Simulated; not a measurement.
# Mg2Cr4O8, r2SCAN: a self-consistent calculation at fixed positions

Program: an electronic-structure code (development build), plane waves with its own PAW datasets. The cell is strained, with displaced atoms. It was generated, and needn't be a real material.

## Input

Lengths are in Å, energies in eV and positions fractional. Keys for the starting density, mixing and convergence are left out.

```yaml
crystal:
  lattice:
    - [-0.03142, 4.177922, 4.110638]
    - [4.031054, 0.057728, 4.021491]
    - [4.11774, 4.17546, -0.028957]
  atoms:
    - { symbol: Mg, position: [0.152269, 0.133375, 0.109672] }
    - { symbol: Mg, position: [0.873181, 0.875746, 0.866407] }
    - { symbol: Cr, position: [0.483908, 0.521459, 0.493742] }
    - { symbol: Cr, position: [0.002182, 0.518269, 0.464726] }
    - { symbol: Cr, position: [0.499149, 0.502659, 0.997157] }
    - { symbol: Cr, position: [0.49286, 0.995538, 0.500041] }
    - { symbol: O, position: [0.252319, 0.266019, 0.253051] }
    - { symbol: O, position: [0.277869, 0.749688, 0.739051] }
    - { symbol: O, position: [0.247274, 0.265935, 0.718349] }
    - { symbol: O, position: [0.724912, 0.283591, 0.742355] }
    - { symbol: O, position: [0.721787, 0.269407, 0.255405] }
    - { symbol: O, position: [0.748182, 0.73402, 0.731319] }
    - { symbol: O, position: [0.262716, 0.721361, 0.247423] }
    - { symbol: O, position: [0.734808, 0.735841, 0.280943] }
kpoints:
  mp_grid: { grid: [4, 4, 4], shift: [0.0, 0.5, 0.5] }
magnetization:
  spin_polarized: false
scf:
  occupations: { method: fermi_dirac }
  lower_state_search: "off"
hamiltonian:
  pseudopotentials: { kind: paw }
  xc: r2scan
basis:
  ecutwfc: 500
```

## Result

- Free energy: -21939.1444 eV per cell, -1567.0817 eV per atom (its zero depends on the PAW datasets)
- Energy extrapolated to zero smearing: -21938.9028 eV per cell
- Valence electrons: 124
- k-points at the start of the run: 32
- Spin: not polarised

Electrons near each atom are the smooth valence density's integral over a sphere (radii in Å: Mg 1.40, Cr 1.40, O 0.95). The spheres may overlap, only waves up to 11 Å⁻¹ are summed, and the values aren't ionic charges.

| Atom | Electrons |
|---|---|
| Mg 1 | 10.29 |
| Mg 2 | 10.03 |
| Cr 3 | 14.33 |
| Cr 4 | 14.39 |
| Cr 5 | 14.36 |
| Cr 6 | 14.26 |
| O 7 | 5.87 |
| O 8 | 5.85 |
| O 9 | 5.79 |
| O 10 | 5.80 |
| O 11 | 5.76 |
| O 12 | 5.81 |
| O 13 | 5.86 |
| O 14 | 5.86 |

Long-wave Fourier components of the smooth valence density, as the integral over the cell of the density times exp(-iG·r), in electrons:

| h k l | d, Å | Re | Im |
|---|---|---|---|
| 1 0 0 | 4.789 | -16.2 | -2.81 |
| 0 0 1 | 4.785 | -14.4 | -1.90 |
| 1 1 1 | 4.738 | 14.1 | 2.44 |
| 0 1 0 | 4.651 | -16.1 | 3.03 |
| 1 0 1 | 4.147 | -1.05 | -0.93 |
| 0 1 1 | 4.088 | -0.15 | -0.14 |
| 1 1 0 | 4.079 | -1.65 | -0.58 |
| 1 1 2 | 2.932 | -14.1 | -2.72 |
| 1 0 -1 | 2.930 | 14.5 | 0.35 |
| 2 1 1 | 2.930 | -14.1 | 0.30 |
| 1 -1 0 | 2.892 | 14.4 | 0.11 |
| 0 1 -1 | 2.887 | 13.8 | -6.64 |
| 1 2 1 | 2.847 | -14.4 | 2.12 |
| 2 1 2 | 2.507 | -21.9 | -2.58 |

This state isn't known to be the ground state. Spin polarisation was switched off, and a magnetic state may lie much lower.
